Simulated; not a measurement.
# Hg3CdS4Br4Au4, PBE: a self-consistent calculation at fixed positions

Program: an electronic-structure code (development build), plane waves with its own PAW datasets. The cell is a crystal's, with a point defect. It was generated, and needn't be a real material.

## Input

Lengths are in Å, energies in eV and positions fractional. Keys for the starting density, mixing and convergence are left out.

```yaml
crystal:
  lattice:
    - [10.027915, 0.054015, 0.443156]
    - [0.048379, 9.188516, 0.110056]
    - [0.183932, 0.051, 4.041087]
  atoms:
    - { symbol: Hg, position: [0.249828, 0.715311, 0.491115] }
    - { symbol: Cd, position: [0.747564, 0.283807, 0.494376] }
    - { symbol: S, position: [0.002958, 0.7241, 0.510308] }
    - { symbol: S, position: [0.993735, 0.275771, 0.493105] }
    - { symbol: S, position: [0.505044, 0.270767, 0.494755] }
    - { symbol: S, position: [0.487348, 0.718122, 0.504947] }
    - { symbol: Hg, position: [0.495388, 0.496825, 0.494534] }
    - { symbol: Hg, position: [0.996801, 0.501787, 0.506752] }
    - { symbol: Br, position: [0.249352, 0.049381, 0.998307] }
    - { symbol: Br, position: [0.748084, 0.953658, 0.999475] }
    - { symbol: Br, position: [0.246937, 0.475327, 0.003751] }
    - { symbol: Br, position: [0.749835, 0.526339, 0.989803] }
    - { symbol: Au, position: [0.088365, 0.30389, 0.005857] }
    - { symbol: Au, position: [0.921713, 0.700635, 0.004403] }
    - { symbol: Au, position: [0.579159, 0.698117, 0.999887] }
    - { symbol: Au, position: [0.419175, 0.301306, 0.005156] }
kpoints:
  mp_grid: { grid: [2, 2, 5], shift: [0.0, 0.5, 0.5] }
magnetization:
  spin_polarized: false
scf:
  occupations: { method: fermi_dirac }
  lower_state_search: "off"
hamiltonian:
  pseudopotentials: { kind: paw }
  xc: pbe
basis:
  ecutwfc: 420
```

## Result

- Free energy: -117021.8766 eV per cell, -7313.8673 eV per atom (its zero depends on the PAW datasets)
- Energy extrapolated to zero smearing: -117021.8741 eV per cell
- Valence electrons: 208
- k-points at the start of the run: 10
- Spin: not polarised

Electrons near each atom are the smooth valence density's integral over a sphere (radii in Å: Hg 1.40, Cd 1.40, S 1.32, Br 1.40, Au 1.40). The spheres may overlap, only waves up to 11 Å⁻¹ are summed, and the values aren't ionic charges.

| Atom | Electrons |
|---|---|
| Hg 1 | 18.62 |
| Cd 2 | 18.71 |
| S 3 | 6.33 |
| S 4 | 6.16 |
| S 5 | 6.17 |
| S 6 | 6.27 |
| Hg 7 | 19.46 |
| Hg 8 | 19.44 |
| Br 9 | 6.03 |
| Br 10 | 6.02 |
| Br 11 | 6.62 |
| Br 12 | 6.52 |
| Au 13 | 18.41 |
| Au 14 | 18.39 |
| Au 15 | 18.34 |
| Au 16 | 18.36 |

Long-wave Fourier components of the smooth valence density, as its integral over the cell times exp(-iG·r), in electrons:

| h k l | d, Å | Re | Im |
|---|---|---|---|
| 1 0 0 | 9.997 | -0.57 | -1.41 |
| 0 1 0 | 9.186 | -72.1 | -0.30 |
| 1 1 0 | 6.795 | -1.02 | 2.30 |
| 1 -1 0 | 6.734 | 1.09 | -0.61 |
| 2 0 0 | 4.998 | 29.4 | 0.47 |
| 0 2 0 | 4.593 | -44.4 | 0.13 |
| 2 1 0 | 4.407 | -38.5 | 1.24 |
| 2 -1 0 | 4.374 | -35.6 | -2.98 |
| 1 2 0 | 4.188 | 2.01 | -0.19 |
| 1 -2 0 | 4.160 | -1.05 | 0.13 |
| 0 0 1 | 4.028 | -1.59 | -2.35 |
| 1 0 1 | 3.858 | -0.98 | -0.51 |
| 0 1 1 | 3.722 | 18.9 | 1.47 |
| 0 1 -1 | 3.657 | 20.6 | 0.55 |

This state isn't known to be the ground state.
